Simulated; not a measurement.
# SLi2, PBE: a self-consistent calculation at fixed positions

Program: an electronic-structure code (development build), plane waves with its own PAW datasets. The cell is strained, with displaced atoms. It was generated, and needn't be a real material.

## Input

Lengths are in Å, energies in eV and positions fractional. Keys for the starting density, mixing and convergence are left out.

```yaml
crystal:
  lattice:
    - [-0.109137, 2.887124, 2.901542]
    - [2.705297, -0.066385, 2.858789]
    - [2.714092, 2.853166, -0.075179]
  atoms:
    - { symbol: S, position: [0.031343, 0.013045, 0.01337] }
    - { symbol: Li, position: [0.242771, 0.253854, 0.20019] }
    - { symbol: Li, position: [0.765012, 0.788503, 0.707372] }
kpoints:
  mp_grid: { grid: [5, 5, 5], shift: [0.0, 0.5, 0.5] }
magnetization:
  spin_polarized: false
scf:
  occupations: { method: fermi_dirac }
  lower_state_search: "off"
hamiltonian:
  pseudopotentials: { kind: paw }
  xc: pbe
basis:
  ecutwfc: 420
```

## Result

- Free energy: -1315.1488 eV per cell, -438.3829 eV per atom (its zero depends on the PAW datasets)
- Energy extrapolated to zero smearing: -1315.1488 eV per cell
- Valence electrons: 12
- k-points at the start of the run: 63
- Spin: not polarised

Electrons near each atom are the smooth valence density's integral over a sphere (radii in Å: S 1.32, Li 1.40). The spheres may overlap, only waves up to 11 Å⁻¹ are summed, and the values aren't ionic charges.

| Atom | Electrons |
|---|---|
| S 1 | 5.44 |
| Li 2 | 3.11 |
| Li 3 | 2.89 |

Long-wave Fourier components of the smooth valence density, as its integral over the cell times exp(-iG·r), in electrons:

| h k l | d, Å | Re | Im |
|---|---|---|---|
| 1 0 0 | 3.375 | 3.50 | -0.66 |
| 0 0 1 | 3.319 | 3.28 | -0.27 |
| 0 1 0 | 3.305 | 3.59 | -0.32 |
| 1 1 1 | 3.204 | 2.04 | -1.23 |
| 1 1 0 | 2.916 | -1.08 | -0.16 |
| 1 0 1 | 2.902 | -1.06 | -1.69 |
| 0 1 1 | 2.761 | -1.23 | -0.95 |
| 0 1 -1 | 2.070 | 3.68 | -1.25 |
| 1 0 -1 | 2.048 | 3.74 | -1.03 |
| 2 1 1 | 2.044 | 3.58 | -0.14 |
| 1 -1 0 | 2.037 | 3.86 | 0.24 |
| 1 1 2 | 1.966 | 3.22 | 0.88 |
| 1 2 1 | 1.964 | 3.41 | -0.31 |
| 2 1 0 | 1.770 | -0.41 | -0.02 |

This state isn't known to be the ground state.
